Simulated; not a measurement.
# LuS, a composed functional: a self-consistent calculation at fixed positions

Program: an electronic-structure code (development build), plane waves with its own PAW datasets. The cell is a known structure type with other elements put in, at an estimated volume. It was generated, and needn't be a real material.

## Input

Lengths are in Å, energies in eV and positions fractional. Keys for the starting density, mixing and convergence are left out.

```yaml
crystal:
  lattice:
    - [0.0, 2.887542, 2.887542]
    - [2.887542, 0.0, 2.887542]
    - [2.887542, 2.887542, 0.0]
  atoms:
    - { symbol: Lu, position: [0.0, 0.0, 0.0] }
    - { symbol: S, position: [0.5, 0.5, 0.5] }
kpoints:
  mp_grid: { grid: [3, 3, 3], shift: [0, 0, 0] }
magnetization:
  spin_polarized: false
scf:
  occupations: { method: fermi_dirac }
hamiltonian:
  pseudopotentials: { kind: paw }
  xc:
    exchange: pbe
    correlation: pbe
    exx: { coeff: 0.226, omega: 0.277 }
basis:
  ecutwfc: 420
```

## Result

The hybrid ran on the mesh above. Its free energy and density were then corrected to a 5×5×5 mesh, by adding the change that a PBE run showed between the two meshes.

- Free energy: -15638.1018 eV per cell, -7819.0509 eV per atom (its zero depends on the PAW datasets)
- Valence electrons: 31
- k-points at the start of the run: 4
- Spin: not polarised

Electrons near each atom are the smooth valence density's integral over a sphere (radii in Å: Lu 1.40, S 1.32). The spheres may overlap, only waves up to 11 Å⁻¹ are summed, and the values aren't ionic charges.

| Atom | Electrons |
|---|---|
| Lu 1 | 22.70 |
| S 2 | 5.36 |

Long-wave Fourier components of the smooth valence density, as its integral over the cell times exp(-iG·r), in electrons:

| h k l | d, Å | Re | Im |
|---|---|---|---|
| 0 0 1 | 3.334 | 15.0 | 0.00 |
| 0 1 0 | 3.334 | 15.0 | 0.00 |
| 1 0 0 | 3.334 | 15.0 | 0.00 |
| 1 1 1 | 3.334 | 15.0 | 0.00 |
| 0 1 1 | 2.888 | 19.2 | 0.00 |
| 1 0 1 | 2.888 | 19.2 | 0.00 |
| 1 1 0 | 2.888 | 19.2 | 0.00 |
| 0 1 -1 | 2.042 | 13.7 | 0.00 |
| 1 0 -1 | 2.042 | 13.7 | 0.00 |
| 1 1 2 | 2.042 | 13.7 | 0.00 |
| 1 2 1 | 2.042 | 13.7 | 0.00 |
| 1 -1 0 | 2.042 | 13.7 | 0.00 |
| 2 1 1 | 2.042 | 13.7 | 0.00 |
| 0 1 2 | 1.741 | 10.5 | 0.00 |

This state isn't known to be the ground state.
